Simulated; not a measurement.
# La2Al2O6, a composed functional: a self-consistent calculation at fixed positions

Program: an electronic-structure code (development build), plane waves with its own PAW datasets. The cell is strained, with displaced atoms. It was generated, and needn't be a real material.

## Input

Lengths are in Å, energies in eV and positions fractional. Keys for the starting density, mixing and convergence are left out.

```yaml
crystal:
  lattice:
    - [2.760739, 1.530049, 4.513692]
    - [-2.723171, 1.532903, 4.489672]
    - [0.021255, -3.177151, 4.542064]
  atoms:
    - { symbol: La, position: [0.257198, 0.241109, 0.253876] }
    - { symbol: La, position: [0.729842, 0.762353, 0.751144] }
    - { symbol: Al, position: [0.991817, 0.993906, 0.008529] }
    - { symbol: Al, position: [0.503707, 0.506282, 0.480601] }
    - { symbol: O, position: [0.756885, 0.746832, 0.229778] }
    - { symbol: O, position: [0.253677, 0.763145, 0.727175] }
    - { symbol: O, position: [0.726385, 0.261875, 0.762986] }
    - { symbol: O, position: [0.218005, 0.284455, 0.744244] }
    - { symbol: O, position: [0.728995, 0.263322, 0.23865] }
    - { symbol: O, position: [0.251684, 0.762741, 0.223242] }
kpoints:
  mp_grid: { grid: [2, 2, 2], shift: [0, 0, 0] }
magnetization:
  spin_polarized: false
scf:
  occupations: { method: gaussian, width: 0.0325 }
hamiltonian:
  pseudopotentials: { kind: paw }
  xc: { preset: r2scan0, exx: 0.362 }
basis:
  ecutwfc: 500
```

## Result

The hybrid ran on the mesh above. Its free energy and density were then corrected to a 4×4×4 mesh, by adding the change that an r2SCAN run showed between the two meshes.

- Free energy: -17037.9066 eV per cell, -1703.7907 eV per atom (its zero depends on the PAW datasets)
- Valence electrons: 64
- k-points at the start of the run: 8
- Spin: not polarised

Electrons near each atom are the smooth valence density's integral over a sphere (radii in Å: La 1.40, Al 1.40, O 0.95). The spheres may overlap, only waves up to 11 Å⁻¹ are summed, and the values aren't ionic charges.

| Atom | Electrons |
|---|---|
| La 1 | 8.00 |
| La 2 | 7.99 |
| Al 3 | 3.59 |
| Al 4 | 3.50 |
| O 5 | 5.86 |
| O 6 | 5.81 |
| O 7 | 5.80 |
| O 8 | 5.80 |
| O 9 | 5.84 |
| O 10 | 5.84 |

Long-wave Fourier components of the smooth valence density, as the integral over the cell of the density times exp(-iG·r), in electrons:

| h k l | d, Å | Re | Im |
|---|---|---|---|
| 1 1 1 | 4.514 | 0.83 | 0.01 |
| 0 0 1 | 4.471 | 1.36 | -0.10 |
| 1 0 0 | 4.470 | -1.51 | 0.01 |
| 0 1 0 | 4.452 | -0.40 | 0.18 |
| 1 0 1 | 3.913 | 0.89 | 2.01 |
| 0 1 1 | 3.883 | 0.90 | -0.41 |
| 1 1 0 | 3.835 | 1.06 | -0.49 |
| 1 1 2 | 2.771 | -1.16 | -1.02 |
| 2 1 1 | 2.753 | -1.42 | -0.59 |
| 1 -1 0 | 2.742 | -1.67 | -0.64 |
| 1 2 1 | 2.735 | -1.36 | 0.04 |
| 0 1 -1 | 2.725 | -1.38 | 0.98 |
| 1 0 -1 | 2.723 | -1.53 | 1.06 |
| 2 1 2 | 2.368 | -0.41 | 0.08 |

This state isn't known to be the ground state.
